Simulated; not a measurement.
# SnRbI3, r2SCAN: a self-consistent calculation at fixed positions

Program: an electronic-structure code (development build), plane waves with its own PAW datasets. The cell is a crystal's, with a point defect. It was generated, and needn't be a real material.

## Input

Lengths are in Å, energies in eV and positions fractional. Keys for the starting density, mixing and convergence are left out.

```yaml
crystal:
  lattice:
    - [6.006351, 0.047278, 0.012328]
    - [0.047278, 6.007534, 0.007029]
    - [0.012328, 0.007029, 6.04108]
  atoms:
    - { symbol: Sn, position: [0.981786, 0.005964, 0.962177] }
    - { symbol: Rb, position: [0.517441, 0.449575, 0.525303] }
    - { symbol: I, position: [0.53703, 0.989672, 0.007632] }
    - { symbol: I, position: [0.985662, 0.512074, 0.017328] }
    - { symbol: I, position: [0.014614, 0.989194, 0.560477] }
kpoints:
  mp_grid: { grid: [3, 3, 3], shift: [0.5, 0.0, 0.5] }
magnetization:
  spin_polarized: false
scf:
  occupations: { method: methfessel_paxton, width: 0.0122 }
  lower_state_search: "off"
hamiltonian:
  pseudopotentials: { kind: paw }
  xc: r2scan
basis:
  ecutwfc: 500
```

## Result

- Free energy: -31904.3137 eV per cell, -6380.8627 eV per atom (its zero depends on the PAW datasets)
- Energy extrapolated to zero smearing: -31904.3137 eV per cell
- Valence electrons: 74
- k-points at the start of the run: 14
- Spin: not polarised

Electrons near each atom are the smooth valence density's integral over a sphere (radii in Å: Sn 1.40, Rb 1.40, I 1.40). The spheres may overlap, only waves up to 11 Å⁻¹ are summed, and the values aren't ionic charges.

| Atom | Electrons |
|---|---|
| Sn 1 | 12.40 |
| Rb 2 | 7.42 |
| I 3 | 15.18 |
| I 4 | 15.12 |
| I 5 | 15.27 |

Long-wave Fourier components of the smooth valence density, as the integral over the cell of the density times exp(-iG·r), in electrons:

| h k l | d, Å | Re | Im |
|---|---|---|---|
| 0 0 1 | 6.041 | 20.4 | 6.99 |
| 0 1 0 | 6.007 | 19.8 | 0.42 |
| 1 0 0 | 6.006 | 19.8 | 5.46 |
| 1 1 0 | 4.281 | 3.17 | 3.62 |
| 1 0 1 | 4.268 | 4.26 | 11.1 |
| 0 1 1 | 4.264 | 3.73 | 9.45 |
| 0 1 -1 | 4.255 | 3.34 | -4.64 |
| 1 0 -1 | 4.250 | 3.58 | 0.29 |
| 1 -1 0 | 4.214 | 3.07 | -1.25 |
| 1 1 1 | 3.500 | -29.3 | 10.5 |
| 1 1 -1 | 3.485 | -28.8 | -7.21 |
| 1 -1 1 | 3.458 | -27.3 | 15.1 |
| 1 -1 -1 | 3.454 | -28.5 | -2.21 |
| 0 0 2 | 3.021 | 38.7 | -7.92 |

This state isn't known to be the ground state.
